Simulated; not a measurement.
# La2Mg4, HSE06: a self-consistent calculation at fixed positions

Program: an electronic-structure code (development build), plane waves with its own PAW datasets. The cell is strained, with displaced atoms. It was generated, and needn't be a real material.

## Input

Lengths are in Å, energies in eV and positions fractional. Keys for the starting density, mixing and convergence are left out.

```yaml
crystal:
  lattice:
    - [0.055137, 4.297759, 4.295956]
    - [4.297611, 0.032715, 4.318378]
    - [4.30215, 4.324719, 0.028177]
  atoms:
    - { symbol: La, position: [0.123195, 0.129888, 0.128934] }
    - { symbol: La, position: [0.891875, 0.873841, 0.859632] }
    - { symbol: Mg, position: [0.489829, 0.502006, 0.516414] }
    - { symbol: Mg, position: [0.994611, 0.496409, 0.499413] }
    - { symbol: Mg, position: [0.498537, 0.498311, 0.999236] }
    - { symbol: Mg, position: [0.514356, 0.000807, 0.48901] }
kpoints:
  mp_grid: { grid: [2, 2, 2], shift: [0, 0, 0] }
magnetization:
  spin_polarized: false
scf:
  occupations: { method: fermi_dirac }
hamiltonian:
  pseudopotentials: { kind: paw }
  xc: hse06
basis:
  ecutwfc: 420
```

## Result

The hybrid ran on the mesh above. Its free energy and density were then corrected to a 4×4×4 mesh, by adding the change that a PBE run showed between the two meshes.

- Free energy: -20206.2625 eV per cell, -3367.7104 eV per atom (its zero depends on the PAW datasets)
- Valence electrons: 62
- k-points at the start of the run: 8
- Spin: not polarised

Electrons near each atom are the smooth valence density's integral over a sphere (radii in Å: La 1.40, Mg 1.40). The spheres may overlap, only waves up to 11 Å⁻¹ are summed, and the values aren't ionic charges.

| Atom | Electrons |
|---|---|
| La 1 | 8.18 |
| La 2 | 8.18 |
| Mg 3 | 8.99 |
| Mg 4 | 8.99 |
| Mg 5 | 8.98 |
| Mg 6 | 8.98 |

Long-wave Fourier components of the smooth valence density, as its integral over the cell times exp(-iG·r), in electrons:

| h k l | d, Å | Re | Im |
|---|---|---|---|
| 1 1 1 | 4.995 | 6.68 | 1.20 |
| 0 0 1 | 4.951 | -7.53 | 0.65 |
| 0 1 0 | 4.944 | -7.14 | -0.34 |
| 1 0 0 | 4.910 | -6.34 | -0.08 |
| 1 0 1 | 4.295 | -0.03 | -0.93 |
| 1 1 0 | 4.293 | 0.55 | 0.89 |
| 0 1 1 | 4.272 | -1.06 | -1.42 |
| 1 1 2 | 3.050 | -8.01 | -1.76 |
| 1 2 1 | 3.046 | -7.93 | -1.25 |
| 2 1 1 | 3.038 | -7.85 | 1.90 |
| 0 1 -1 | 3.034 | 7.87 | 0.89 |
| 1 0 -1 | 3.010 | 7.53 | -0.83 |
| 1 -1 0 | 3.008 | 7.75 | 0.79 |
| 2 1 2 | 2.602 | -17.4 | -0.47 |

This state isn't known to be the ground state.
